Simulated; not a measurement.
# Se2CrK, PBE: a self-consistent calculation at fixed positions

Program: an electronic-structure code (development build), plane waves with its own PAW datasets. The cell is a slab in vacuum. It was generated, and needn't be a real material.

## Input

Lengths are in Å, energies in eV and positions fractional. Keys for the starting density, mixing and convergence are left out.

```yaml
crystal:
  lattice:
    - [3.717817, 0.0, 0.0]
    - [1.877404, 3.239277, 0.0]
    - [0.0, 0.0, 17.252856]
  atoms:
    - { symbol: Se, position: [0.044514, 0.547648, 0.227323] }
    - { symbol: Se, position: [0.707969, 0.20695, 0.081142] }
    - { symbol: Cr, position: [0.349258, 0.857391, 0.152631] }
    - { symbol: K, position: [0.654213, 0.262031, 0.364012] }
kpoints:
  mp_grid: { grid: [6, 6, 1], shift: [0.0, 0.0, 0.0] }
magnetization:
  spin_polarized: false
scf:
  occupations: { method: cold, width: 0.1533 }
  lower_state_search: "off"
hamiltonian:
  pseudopotentials: { kind: paw }
  xc: pbe
basis:
  ecutwfc: 420
```

## Result

- Free energy: -15854.3439 eV per cell, -3963.5860 eV per atom (its zero depends on the PAW datasets)
- Energy extrapolated to zero smearing: -15854.3422 eV per cell
- Valence electrons: 55
- k-points at the start of the run: 20
- Spin: not polarised

Electrons near each atom are the smooth valence density's integral over a sphere (radii in Å: Se 1.40, Cr 1.40, K 1.40). The spheres may overlap, only waves up to 11 Å⁻¹ are summed, and the values aren't ionic charges.

| Atom | Electrons |
|---|---|
| Se 1 | 15.17 |
| Se 2 | 15.06 |
| Cr 3 | 13.47 |
| K 4 | 7.87 |

Long-wave Fourier components of the smooth valence density, as its integral over the cell times exp(-iG·r), in electrons:

| h k l | d, Å | Re | Im |
|---|---|---|---|
| 0 0 1 | 17.253 | 18.3 | -41.2 |
| 0 0 2 | 8.626 | -12.3 | -21.5 |
| 0 0 3 | 5.751 | -11.0 | -8.31 |
| 0 0 4 | 4.313 | -9.63 | 0.76 |
| 0 0 5 | 3.451 | 1.08 | -0.34 |
| 0 1 0 | 3.239 | -2.18 | -5.28 |
| 1 1 0 | 3.232 | 7.54 | 5.32 |
| 1 0 0 | 3.217 | -0.72 | 4.26 |
| 0 1 1 | 3.184 | 5.11 | 3.41 |
| 0 1 -1 | 3.184 | 4.64 | -5.77 |
| 1 1 1 | 3.177 | 8.97 | -2.23 |
| 1 1 -1 | 3.177 | 2.36 | -0.27 |
| 1 0 1 | 3.162 | -3.29 | -0.80 |
| 1 0 -1 | 3.162 | -1.38 | 4.09 |

This state isn't known to be the ground state.
